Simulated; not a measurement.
# LuO6RuBa2, PBE: a self-consistent calculation at fixed positions

Program: an electronic-structure code (development build), plane waves with its own PAW datasets. The cell is strained, with displaced atoms. It was generated, and needn't be a real material.

## Input

Lengths are in Å, energies in eV and positions fractional. Keys for the starting density, mixing and convergence are left out.

```yaml
crystal:
  lattice:
    - [1.0e-06, 4.068143, 4.068204]
    - [4.068181, 0.0, 4.068205]
    - [4.068179, 4.068141, 3.0e-06]
  atoms:
    - { symbol: Lu, position: [0.986955, 0.013355, 0.988324] }
    - { symbol: O, position: [0.740381, 0.246066, 0.267861] }
    - { symbol: O, position: [0.270882, 0.735816, 0.251208] }
    - { symbol: O, position: [0.260434, 0.743029, 0.72076] }
    - { symbol: O, position: [0.742875, 0.245702, 0.760263] }
    - { symbol: O, position: [0.223297, 0.261803, 0.72396] }
    - { symbol: O, position: [0.742404, 0.722318, 0.279337] }
    - { symbol: Ru, position: [0.502133, 0.509053, 0.493256] }
    - { symbol: Ba, position: [0.240631, 0.255434, 0.25183] }
    - { symbol: Ba, position: [0.783419, 0.768726, 0.689885] }
kpoints:
  mp_grid: { grid: [4, 4, 4], shift: [0.0, 0.0, 0.0] }
magnetization:
  spin_polarized: false
scf:
  occupations: { method: fermi_dirac }
  lower_state_search: "off"
hamiltonian:
  pseudopotentials: { kind: paw }
  xc: pbe
basis:
  ecutwfc: 420
```

## Result

- Free energy: -35922.7765 eV per cell, -3592.2776 eV per atom (its zero depends on the PAW datasets)
- Energy extrapolated to zero smearing: -35922.6505 eV per cell
- Valence electrons: 97
- k-points at the start of the run: 36
- Spin: not polarised

Electrons near each atom are the smooth valence density's integral over a sphere (radii in Å: Lu 1.40, O 0.95, Ru 1.40, Ba 1.40). The spheres may overlap, only waves up to 11 Å⁻¹ are summed, and the values aren't ionic charges.

| Atom | Electrons |
|---|---|
| Lu 1 | 23.82 |
| O 2 | 5.73 |
| O 3 | 5.70 |
| O 4 | 5.73 |
| O 5 | 5.76 |
| O 6 | 5.72 |
| O 7 | 5.76 |
| Ru 8 | 15.96 |
| Ba 9 | 7.43 |
| Ba 10 | 7.46 |

Long-wave Fourier components of the smooth valence density, as its integral over the cell times exp(-iG·r), in electrons:

| h k l | d, Å | Re | Im |
|---|---|---|---|
| 1 1 1 | 4.697 | 8.44 | 1.87 |
| 0 1 0 | 4.697 | 7.09 | -1.26 |
| 1 0 0 | 4.697 | 9.00 | 1.86 |
| 0 0 1 | 4.697 | 2.84 | 0.58 |
| 1 1 0 | 4.068 | 31.6 | -0.41 |
| 0 1 1 | 4.068 | 31.6 | -1.60 |
| 1 0 1 | 4.068 | 30.8 | 4.43 |
| 1 2 1 | 2.877 | 23.7 | -3.55 |
| 1 0 -1 | 2.877 | 23.1 | -2.65 |
| 2 1 1 | 2.877 | 23.7 | 0.86 |
| 0 1 -1 | 2.877 | 23.1 | -6.46 |
| 1 -1 0 | 2.877 | 23.2 | 4.89 |
| 1 1 2 | 2.877 | 22.9 | 4.67 |
| 2 2 1 | 2.453 | 6.77 | 1.63 |

This state isn't known to be the ground state.
